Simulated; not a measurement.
# Ba2CaRuO6, LDA with spin-orbit coupling: a self-consistent calculation at fixed positions

Program: an electronic-structure code (development build), plane waves with its own PAW datasets. The cell is a known structure type with other elements put in, then strained and with its atoms displaced. It was generated, and needn't be a real material.

## Input

Lengths are in Å, energies in eV and positions fractional. Keys for the starting density, mixing and convergence are left out.

```yaml
crystal:
  lattice:
    - [0.02067, 4.318989, 4.274895]
    - [4.287431, -0.005618, 4.301183]
    - [4.252659, 4.310504, 0.029155]
  atoms:
    - { symbol: Ba, position: [0.298973, 0.253072, 0.209616] }
    - { symbol: Ba, position: [0.784481, 0.713673, 0.741047] }
    - { symbol: Ca, position: [0.516416, 0.487081, 0.511198] }
    - { symbol: Ru, position: [0.983172, 0.975171, 0.039379] }
    - { symbol: O, position: [0.787087, 0.19166, 0.242399] }
    - { symbol: O, position: [0.235781, 0.747452, 0.239383] }
    - { symbol: O, position: [0.241105, 0.742612, 0.779339] }
    - { symbol: O, position: [0.772312, 0.252722, 0.751691] }
    - { symbol: O, position: [0.240591, 0.217075, 0.800422] }
    - { symbol: O, position: [0.779353, 0.741073, 0.236359] }
kpoints:
  mp_grid: { grid: [4, 4, 4], shift: [0.0, 0.5, 0.0] }
magnetization:
  noncollinear: true
  spin_orbit: true
scf:
  occupations: { method: fermi_dirac }
hamiltonian:
  pseudopotentials: { kind: paw_fr }
  xc: lda
basis:
  ecutwfc: 420
```

## Result

- Free energy: -22438.5171 eV per cell, -2243.8517 eV per atom (its zero depends on the PAW datasets)
- Energy extrapolated to zero smearing: -22438.3900 eV per cell
- Valence electrons: 82
- k-points at the start of the run: 32
- Spin: spinor wavefunctions, with every site's spin moment under 0.01 μB

Electrons near each atom are the smooth valence density's integral over a sphere (radii in Å: Ba 1.40, Ca 1.40, Ru 1.40, O 0.95). The spheres may overlap, only waves up to 11 Å⁻¹ are summed, and the values aren't ionic charges.

| Atom | Electrons |
|---|---|
| Ba 1 | 7.33 |
| Ba 2 | 7.31 |
| Ca 3 | 8.84 |
| Ru 4 | 15.78 |
| O 5 | 5.66 |
| O 6 | 5.57 |
| O 7 | 5.54 |
| O 8 | 5.55 |
| O 9 | 5.52 |
| O 10 | 5.63 |

Long-wave Fourier components of the smooth valence density, as its integral over the cell times exp(-iG·r), in electrons:

| h k l | d, Å | Re | Im |
|---|---|---|---|
| 0 1 0 | 4.972 | 5.65 | 1.62 |
| 1 1 1 | 4.963 | 9.20 | 1.04 |
| 1 0 0 | 4.931 | 8.55 | 1.88 |
| 0 0 1 | 4.918 | 9.73 | -2.47 |
| 1 0 1 | 4.317 | 18.1 | -5.30 |
| 1 1 0 | 4.273 | 18.4 | 4.92 |
| 0 1 1 | 4.259 | 19.3 | -4.82 |
| 2 1 1 | 3.038 | 13.1 | -0.97 |
| 1 -1 0 | 3.037 | 13.2 | -3.04 |
| 1 2 1 | 3.037 | 13.4 | -0.72 |
| 0 1 -1 | 3.036 | 12.3 | 4.81 |
| 1 1 2 | 3.027 | 12.8 | -3.59 |
| 1 0 -1 | 2.997 | 12.4 | -0.45 |
| 1 -1 1 | 2.603 | 5.29 | -2.26 |

A later search on this cell and these settings reached a state 4.0 meV per atom lower, so the state above isn't the ground state.
